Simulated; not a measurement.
# F6KVCs2, PBE +U: a self-consistent calculation at fixed positions

Program: an electronic-structure code (development build), plane waves with its own PAW datasets. The cell is strained, with displaced atoms. It was generated, and needn't be a real material.

## Input

Lengths are in Å, energies in eV and positions fractional. Keys for the starting density, mixing and convergence are left out.

```yaml
crystal:
  lattice:
    - [-0.01635, 4.499539, 4.355811]
    - [4.546098, 0.101584, 4.237877]
    - [4.65467, 4.490176, -0.006987]
  atoms:
    - { symbol: F, position: [0.773592, 0.207597, 0.212346] }
    - { symbol: F, position: [0.196518, 0.796657, 0.204402] }
    - { symbol: F, position: [0.194782, 0.786831, 0.788193] }
    - { symbol: F, position: [0.778219, 0.208523, 0.804453] }
    - { symbol: F, position: [0.21934, 0.205554, 0.782783] }
    - { symbol: F, position: [0.786275, 0.774532, 0.215322] }
    - { symbol: K, position: [0.498646, 0.501611, 0.489015] }
    - { symbol: V, position: [0.967537, 0.014953, 0.001816], spin: 2.0 }
    - { symbol: Cs, position: [0.256977, 0.249699, 0.253491] }
    - { symbol: Cs, position: [0.770132, 0.752679, 0.731374] }
kpoints:
  mp_grid: { grid: [4, 4, 4], shift: [0.0, 0.0, 0.0] }
magnetization:
  spin_polarized: true
scf:
  occupations: { method: fermi_dirac }
hamiltonian:
  pseudopotentials: { kind: paw }
  xc: pbe
  hubbard:
    sites: [{ species: V, l: d, u_eff: 4.98 }]
    projectors: all-electron-ortho-atomic
basis:
  ecutwfc: 420
```

## Result

- Free energy: -20650.5657 eV per cell, -2065.0566 eV per atom (its zero depends on the PAW datasets)
- Energy extrapolated to zero smearing: -20650.5657 eV per cell
- Valence electrons: 82
- k-points at the start of the run: 36
- Spin: collinear
- Total spin moment of the cell: about 2.0 μB

Electrons near each atom are the smooth valence density's integral over a sphere (radii in Å: F 0.96, K 1.40, V 1.40, Cs 1.40). The spheres may overlap, only waves up to 11 Å⁻¹ are summed, and the values aren't ionic charges. The spin moments are the program's own, from other spheres that don't overlap.

| Atom | Electrons | Spin moment, μB |
|---|---|---|
| F 1 | 6.77 | 0.02 |
| F 2 | 6.75 | 0.00 |
| F 3 | 6.72 | 0.01 |
| F 4 | 6.83 | 0.01 |
| F 5 | 6.75 | 0.00 |
| F 6 | 6.79 | 0.00 |
| K 7 | 7.91 | 0.00 |
| V 8 | 13.87 | 1.36 |
| Cs 9 | 6.71 | 0.00 |
| Cs 10 | 6.71 | 0.00 |

Eigenvalues of the Hubbard occupation matrices (spin up; spin down):

- V 8 3d: 0.12 0.19 0.23 0.99 0.99; 0.07 0.08 0.10 0.17 0.20

Long-wave Fourier components of the smooth valence density, as its integral over the cell times exp(-iG·r), in electrons:

| h k l | d, Å | Re | Im |
|---|---|---|---|
| 1 0 0 | 5.192 | 13.1 | 2.46 |
| 0 0 1 | 5.169 | 12.7 | -0.74 |
| 1 1 1 | 5.163 | 13.5 | 1.15 |
| 0 1 0 | 5.007 | 13.2 | -0.67 |
| 0 1 1 | 4.606 | 20.3 | -0.96 |
| 1 0 1 | 4.442 | 20.8 | 3.36 |
| 1 1 0 | 4.298 | 20.0 | 3.78 |
| 1 1 2 | 3.232 | 12.6 | 0.92 |
| 1 0 -1 | 3.188 | 11.1 | 1.06 |
| 1 -1 0 | 3.165 | 11.7 | -0.61 |
| 2 1 1 | 3.130 | 11.0 | 3.04 |
| 1 2 1 | 3.099 | 11.1 | -2.26 |
| 0 1 -1 | 3.050 | 11.3 | -1.89 |
| 0 1 2 | 2.782 | 2.39 | -1.67 |

This state isn't known to be the ground state.
